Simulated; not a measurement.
# S2KCrSe, BLYP: a self-consistent calculation at fixed positions

Program: an electronic-structure code (development build), plane waves with its own PAW datasets. The cell is a crystal's, with a point defect. It was generated, and needn't be a real material.

## Input

Lengths are in Å, energies in eV and positions fractional. Keys for the starting density, mixing and convergence are left out.

```yaml
crystal:
  lattice:
    - [3.999896, -0.076035, -0.077091]
    - [-2.065796, 3.487151, 0.107968]
    - [-0.106392, -2.143141, 7.628749]
  atoms:
    - { symbol: S, position: [0.315107, 0.601707, 0.83416] }
    - { symbol: S, position: [0.727133, 0.512008, 0.167038] }
    - { symbol: K, position: [0.499933, 0.004591, 0.501754] }
    - { symbol: Cr, position: [0.976266, 0.005416, 0.011018] }
    - { symbol: Se, position: [0.261002, 0.666322, 0.149156] }
kpoints:
  mp_grid: { grid: [5, 5, 3], shift: [0.0, 0.0, 0.5] }
magnetization:
  spin_polarized: false
scf:
  occupations: { method: fermi_dirac }
  lower_state_search: "off"
hamiltonian:
  pseudopotentials: { kind: paw }
  xc: blyp
basis:
  ecutwfc: 420
```

## Result

- Free energy: -12217.7852 eV per cell, -2443.5570 eV per atom (its zero depends on the PAW datasets)
- Energy extrapolated to zero smearing: -12217.7181 eV per cell
- Valence electrons: 51
- k-points at the start of the run: 38
- Spin: not polarised

Electrons near each atom are the smooth valence density's integral over a sphere (radii in Å: S 1.32, K 1.40, Cr 1.40, Se 1.40). The spheres may overlap, only waves up to 11 Å⁻¹ are summed, and the values aren't ionic charges.

| Atom | Electrons |
|---|---|
| S 1 | 5.33 |
| S 2 | 6.10 |
| K 3 | 7.89 |
| Cr 4 | 13.54 |
| Se 5 | 16.05 |

Long-wave Fourier components of the smooth valence density, as its integral over the cell times exp(-iG·r), in electrons:

| h k l | d, Å | Re | Im |
|---|---|---|---|
| 0 0 1 | 7.666 | 19.2 | -12.7 |
| 0 0 2 | 3.833 | 9.06 | -13.4 |
| 1 -1 0 | 3.501 | -5.42 | 8.41 |
| 0 1 -1 | 3.388 | -8.48 | 2.26 |
| 1 0 0 | 3.360 | 1.88 | -9.92 |
| 0 1 0 | 3.337 | 4.17 | 11.6 |
| 1 -1 1 | 3.311 | 9.80 | 11.6 |
| 1 0 -1 | 3.274 | 18.0 | -4.40 |
| 1 -1 -1 | 3.071 | 8.71 | -0.02 |
| 1 0 1 | 2.912 | 8.63 | -5.52 |
| 0 1 -2 | 2.905 | 10.3 | -8.19 |
| 0 1 1 | 2.811 | 5.31 | 9.91 |
| 1 0 -2 | 2.752 | 10.8 | 5.33 |
| 1 -1 2 | 2.723 | 8.54 | 5.83 |

This state isn't known to be the ground state.
